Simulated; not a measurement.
# N2O6Na2, a composed functional: a self-consistent calculation at fixed positions

Program: an electronic-structure code (development build), plane waves with its own PAW datasets. The cell matches entry 8103615 of the Crystallography Open Database, at 0.983 times its volume per atom.

## Input

Lengths are in Å, energies in eV and positions fractional. Keys for the starting density, mixing and convergence are left out.

```yaml
crystal:
  lattice:
    - [2.517948, 4.361212, 0.0]
    - [-2.517948, 4.361212, 0.0]
    - [-2.517948, 1.453734, 5.493376]
  atoms:
    - { symbol: "N", position: [0.25, 0.5, 0.75] }
    - { symbol: "N", position: [0.75, 0.5, 0.25] }
    - { symbol: O, position: [0.49801, 0.25199, 0.75] }
    - { symbol: O, position: [0.25, 0.74801, 0.75] }
    - { symbol: O, position: [0.00199, 0.5, 0.75] }
    - { symbol: O, position: [0.50199, 0.74801, 0.25] }
    - { symbol: O, position: [0.75, 0.25199, 0.25] }
    - { symbol: O, position: [0.99801, 0.5, 0.25] }
    - { symbol: Na, position: [0.0, 0.0, 0.0] }
    - { symbol: Na, position: [0.5, 0.0, 0.5] }
kpoints:
  mp_grid: { grid: [4, 5, 4], shift: [0.5, 0.5, 0.5] }
magnetization:
  spin_polarized: false
scf:
  occupations: { method: fermi_dirac }
  lower_state_search: "off"
hamiltonian:
  pseudopotentials: { kind: paw }
  xc:
    exchange: { pbe: { weight: 1.0, kappa: 0.93, mu: 0.2226 } }
    correlation: pbe
basis:
  ecutwfc: 420
```

## Result

- Free energy: -7147.7469 eV per cell, -714.7747 eV per atom (its zero depends on the PAW datasets)
- Energy extrapolated to zero smearing: -7147.7469 eV per cell
- Valence electrons: 64
- k-points at the start of the run: 40
- Spin: not polarised

Electrons near each atom are the smooth valence density's integral over a sphere (radii in Å: N 1.02, O 0.95, Na 1.40). The spheres may overlap, only waves up to 11 Å⁻¹ are summed, and the values aren't ionic charges.

| Atom | Electrons |
|---|---|
| N 1 | 6.79 |
| N 2 | 6.79 |
| O 3 | 6.01 |
| O 4 | 6.01 |
| O 5 | 6.01 |
| O 6 | 6.01 |
| O 7 | 6.01 |
| O 8 | 6.01 |
| Na 9 | 8.38 |
| Na 10 | 8.38 |

Long-wave Fourier components of the smooth valence density, as its integral over the cell times exp(-iG·r), in electrons:

| h k l | d, Å | Re | Im |
|---|---|---|---|
| 0 1 0 | 3.855 | -2.59 | 0.00 |
| 1 0 -1 | 3.855 | -2.59 | 0.00 |
| 1 1 1 | 3.855 | -2.59 | 0.00 |
| 1 0 1 | 2.995 | 28.1 | 0.00 |
| 1 1 -1 | 2.995 | 28.1 | 0.00 |
| 0 1 2 | 2.995 | 28.1 | 0.00 |
| 0 0 2 | 2.747 | -17.7 | 0.00 |
| 1 -1 -1 | 2.518 | 9.50 | 0.00 |
| 1 2 1 | 2.518 | 9.50 | 0.00 |
| 2 1 0 | 2.518 | 9.50 | 0.00 |
| 1 2 0 | 2.289 | 14.0 | 0.00 |
| 1 2 2 | 2.289 | -14.0 | 0.00 |
| 1 -1 0 | 2.289 | -14.0 | 0.00 |
| 1 -1 -2 | 2.289 | 14.0 | 0.00 |

This state isn't known to be the ground state.
